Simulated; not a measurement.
# O8P2Br2Sn4, a composed functional: a self-consistent calculation at fixed positions

Program: an electronic-structure code (development build), plane waves with its own PAW datasets. The cell is a known structure type with other elements put in, at an estimated volume. It was generated, and needn't be a real material.

## Input

Lengths are in Å, energies in eV and positions fractional. Keys for the starting density, mixing and convergence are left out.

```yaml
crystal:
  lattice:
    - [-13.658874, 0.0, 0.0]
    - [0.0, 0.0, 4.788688]
    - [0.0, 4.381043, 2.394344]
  atoms:
    - { symbol: O, position: [0.838, 0.296, 0.6] }
    - { symbol: O, position: [0.162, 0.896, 0.4] }
    - { symbol: O, position: [0.662, 0.296, 0.6] }
    - { symbol: O, position: [0.338, 0.896, 0.4] }
    - { symbol: O, position: [0.75, 0.945, 0.074] }
    - { symbol: O, position: [0.25, 0.019, 0.926] }
    - { symbol: P, position: [0.75, 0.043, 0.73] }
    - { symbol: P, position: [0.25, 0.773, 0.27] }
    - { symbol: Br, position: [0.0, 0.5, 0.0] }
    - { symbol: Br, position: [0.5, 0.5, 0.0] }
    - { symbol: O, position: [0.75, 0.767, 0.652] }
    - { symbol: O, position: [0.25, 0.419, 0.348] }
    - { symbol: Sn, position: [0.8864, 0.8089, 0.3822] }
    - { symbol: Sn, position: [0.1136, 0.1911, 0.6178] }
    - { symbol: Sn, position: [0.6136, 0.8089, 0.3822] }
    - { symbol: Sn, position: [0.3864, 0.1911, 0.6178] }
kpoints:
  mp_grid: { grid: [2, 4, 4], shift: [0.5, 0.0, 0.0] }
magnetization:
  spin_polarized: false
scf:
  occupations: { method: fermi_dirac, width: 0.0443 }
  lower_state_search: "off"
hamiltonian:
  pseudopotentials: { kind: paw }
  xc:
    exchange: { pbe: { weight: 1.0, kappa: 0.652, mu: 0.1745 } }
    correlation: pbe
basis:
  ecutwfc: 420
```

## Result

- Free energy: -35450.2804 eV per cell, -2215.6425 eV per atom (its zero depends on the PAW datasets)
- Energy extrapolated to zero smearing: -35450.2804 eV per cell
- Valence electrons: 128
- k-points at the start of the run: 7
- Spin: not polarised

Electrons near each atom are the smooth valence density's integral over a sphere (radii in Å: O 0.95, P 1.39, Br 1.40, Sn 1.40). The spheres may overlap, only waves up to 11 Å⁻¹ are summed, and the values aren't ionic charges.

| Atom | Electrons |
|---|---|
| O 1 | 5.79 |
| O 2 | 5.79 |
| O 3 | 5.79 |
| O 4 | 5.79 |
| O 5 | 5.88 |
| O 6 | 5.88 |
| P 7 | 9.05 |
| P 8 | 9.05 |
| Br 9 | 6.05 |
| Br 10 | 6.05 |
| O 11 | 5.88 |
| O 12 | 5.88 |
| Sn 13 | 12.02 |
| Sn 14 | 12.02 |
| Sn 15 | 12.02 |
| Sn 16 | 12.02 |

Long-wave Fourier components of the smooth valence density, as its integral over the cell times exp(-iG·r), in electrons:

| h k l | d, Å | Re | Im |
|---|---|---|---|
| 2 0 0 | 6.829 | -21.9 | 0.00 |
| 0 0 1 | 4.381 | -35.7 | 0.00 |
| 0 1 0 | 4.202 | 20.0 | 1.83 |
| 0 1 1 | 4.202 | 20.0 | 1.83 |
| 1 0 1 | 4.172 | -1.66 | 0.00 |
| 1 0 -1 | 4.172 | 1.66 | 0.00 |
| 1 1 0 | 4.016 | -16.9 | -2.76 |
| 1 1 1 | 4.016 | 16.9 | 2.76 |
| 1 -1 0 | 4.016 | 16.9 | -2.76 |
| 1 -1 -1 | 4.016 | -16.9 | 2.76 |
| 2 0 1 | 3.688 | 8.37 | 0.00 |
| 2 0 -1 | 3.688 | 8.37 | 0.00 |
| 2 1 0 | 3.579 | -15.9 | -3.49 |
| 2 1 1 | 3.579 | -15.9 | -3.49 |

This state isn't known to be the ground state.
